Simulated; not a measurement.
# YMo6S8, a composed functional: a self-consistent calculation at fixed positions

Program: an electronic-structure code (development build), plane waves with its own PAW datasets. The cell is a crystal's, with a point defect. It was generated, and needn't be a real material.

## Input

Lengths are in Å, energies in eV and positions fractional. Keys for the starting density, mixing and convergence are left out.

```yaml
crystal:
  lattice:
    - [4.503082, 2.653135, 3.657691]
    - [-4.616656, 2.744492, 3.730951]
    - [0.02233, -5.440201, 3.723917]
  atoms:
    - { symbol: "Y", position: [0.991952, 0.99835, 0.992773] }
    - { symbol: Mo, position: [0.417284, 0.220938, 0.56525] }
    - { symbol: Mo, position: [0.561486, 0.410208, 0.218137] }
    - { symbol: Mo, position: [0.218367, 0.55403, 0.422988] }
    - { symbol: Mo, position: [0.57882, 0.770236, 0.437978] }
    - { symbol: Mo, position: [0.431045, 0.572701, 0.779567] }
    - { symbol: Mo, position: [0.777215, 0.440374, 0.577415] }
    - { symbol: S, position: [0.125666, 0.374963, 0.758416] }
    - { symbol: S, position: [0.748546, 0.126466, 0.365318] }
    - { symbol: S, position: [0.371053, 0.748511, 0.129468] }
    - { symbol: S, position: [0.871652, 0.631565, 0.248283] }
    - { symbol: S, position: [0.247468, 0.874392, 0.634956] }
    - { symbol: S, position: [0.629212, 0.239135, 0.875508] }
    - { symbol: S, position: [0.238567, 0.233096, 0.23554] }
    - { symbol: S, position: [0.76235, 0.759867, 0.765054] }
kpoints:
  mp_grid: { grid: [3, 3, 3], shift: [0.0, 0.0, 0.5] }
magnetization:
  spin_polarized: false
scf:
  occupations: { method: gaussian, width: 0.0534 }
  lower_state_search: "off"
hamiltonian:
  pseudopotentials: { kind: paw }
  xc:
    exchange: { pbe: { weight: 1.0, kappa: 0.469, mu: 0.2796 } }
    correlation: pbe
basis:
  ecutwfc: 420
```

## Result

- Free energy: -41031.2585 eV per cell, -2735.4172 eV per atom (its zero depends on the PAW datasets)
- Energy extrapolated to zero smearing: -41031.2531 eV per cell
- Valence electrons: 143
- k-points at the start of the run: 14
- Spin: not polarised

Electrons near each atom are the smooth valence density's integral over a sphere (radii in Å: Y 1.40, Mo 1.40, S 1.32). The spheres may overlap, only waves up to 11 Å⁻¹ are summed, and the values aren't ionic charges.

| Atom | Electrons |
|---|---|
| Y 1 | 8.77 |
| Mo 2 | 12.92 |
| Mo 3 | 12.94 |
| Mo 4 | 12.90 |
| Mo 5 | 12.92 |
| Mo 6 | 12.94 |
| Mo 7 | 12.90 |
| S 8 | 5.55 |
| S 9 | 5.51 |
| S 10 | 5.48 |
| S 11 | 5.52 |
| S 12 | 5.48 |
| S 13 | 5.49 |
| S 14 | 5.61 |
| S 15 | 5.61 |

Long-wave Fourier components of the smooth valence density, as its integral over the cell times exp(-iG·r), in electrons:

| h k l | d, Å | Re | Im |
|---|---|---|---|
| 0 0 1 | 6.590 | -28.8 | 0.58 |
| 0 1 0 | 6.537 | -30.0 | -1.19 |
| 1 0 0 | 6.378 | -29.1 | -0.21 |
| 0 1 -1 | 4.703 | 14.4 | -0.23 |
| 1 0 -1 | 4.622 | 11.6 | -0.02 |
| 0 1 1 | 4.581 | 15.3 | -0.21 |
| 1 1 0 | 4.572 | 14.3 | 1.91 |
| 1 -1 0 | 4.559 | 13.4 | -0.21 |
| 1 0 1 | 4.545 | 15.6 | 0.91 |
| 1 1 -1 | 3.811 | 13.1 | 0.97 |
| 1 -1 1 | 3.760 | 10.9 | 0.81 |
| 1 -1 -1 | 3.738 | 11.5 | -0.10 |
| 1 1 1 | 3.704 | 20.0 | 1.40 |
| 0 0 2 | 3.295 | -1.56 | 0.32 |

This state isn't known to be the ground state.
